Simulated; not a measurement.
# Sb4Zr4Pd4, r2SCAN: a self-consistent calculation at fixed positions

Program: an electronic-structure code (development build), plane waves with its own PAW datasets. The cell is strained, with displaced atoms. It was generated, and needn't be a real material.

## Input

Lengths are in Å, energies in eV and positions fractional. Keys for the starting density, mixing and convergence are left out.

```yaml
crystal:
  lattice:
    - [6.678627, 0.03446, 0.018799]
    - [0.021691, 4.198083, -0.006013]
    - [0.021712, -0.011034, 7.711229]
  atoms:
    - { symbol: Sb, position: [0.294913, 0.203248, 0.091442] }
    - { symbol: Sb, position: [0.253567, 0.794107, 0.602219] }
    - { symbol: Sb, position: [0.777863, 0.306996, 0.364696] }
    - { symbol: Sb, position: [0.73765, 0.783502, 0.921646] }
    - { symbol: Zr, position: [0.48971, 0.225727, 0.672633] }
    - { symbol: Zr, position: [0.985232, 0.771075, 0.199557] }
    - { symbol: Zr, position: [0.032989, 0.255726, 0.830041] }
    - { symbol: Zr, position: [0.477523, 0.792801, 0.29524] }
    - { symbol: Pd, position: [0.614823, 0.161511, 0.072504] }
    - { symbol: Pd, position: [0.83095, 0.808081, 0.523321] }
    - { symbol: Pd, position: [0.185983, 0.283506, 0.452547] }
    - { symbol: Pd, position: [0.360978, 0.7407, 0.929131] }
kpoints:
  mp_grid: { grid: [3, 4, 3], shift: [0.0, 0.0, 0.5] }
magnetization:
  spin_polarized: false
scf:
  occupations: { method: fermi_dirac, width: 0.0231 }
  lower_state_search: "off"
hamiltonian:
  pseudopotentials: { kind: paw }
  xc: r2scan
basis:
  ecutwfc: 500
```

## Result

- Free energy: -70720.1134 eV per cell, -5893.3428 eV per atom (its zero depends on the PAW datasets)
- Energy extrapolated to zero smearing: -70720.1098 eV per cell
- Valence electrons: 180
- k-points at the start of the run: 19
- Spin: not polarised

Electrons near each atom are the smooth valence density's integral over a sphere (radii in Å: Sb 1.40, Zr 1.40, Pd 1.40). The spheres may overlap, only waves up to 11 Å⁻¹ are summed, and the values aren't ionic charges.

| Atom | Electrons |
|---|---|
| Sb 1 | 14.10 |
| Sb 2 | 13.80 |
| Sb 3 | 13.68 |
| Sb 4 | 13.87 |
| Zr 5 | 10.20 |
| Zr 6 | 10.19 |
| Zr 7 | 10.05 |
| Zr 8 | 10.30 |
| Pd 9 | 18.49 |
| Pd 10 | 17.64 |
| Pd 11 | 17.75 |
| Pd 12 | 17.89 |

Long-wave Fourier components of the smooth valence density, as its integral over the cell times exp(-iG·r), in electrons:

| h k l | d, Å | Re | Im |
|---|---|---|---|
| 0 0 1 | 7.711 | 1.58 | -7.28 |
| 1 0 0 | 6.678 | -11.2 | -5.49 |
| 1 0 1 | 5.062 | -13.8 | 1.01 |
| 1 0 -1 | 5.034 | -32.5 | 1.80 |
| 0 1 0 | 4.198 | 17.8 | 1.81 |
| 0 0 2 | 3.856 | 32.6 | 2.83 |
| 0 1 -1 | 3.692 | 20.7 | 1.33 |
| 0 1 1 | 3.683 | -6.14 | 1.04 |
| 1 1 0 | 3.571 | -14.5 | 5.87 |
| 1 -1 0 | 3.538 | -0.53 | 3.34 |
| 1 0 2 | 3.347 | -12.0 | 8.24 |
| 2 0 0 | 3.339 | -27.1 | 10.4 |
| 1 0 -2 | 3.331 | 7.52 | -10.6 |
| 1 1 1 | 3.241 | 5.43 | 5.19 |

This state isn't known to be the ground state.
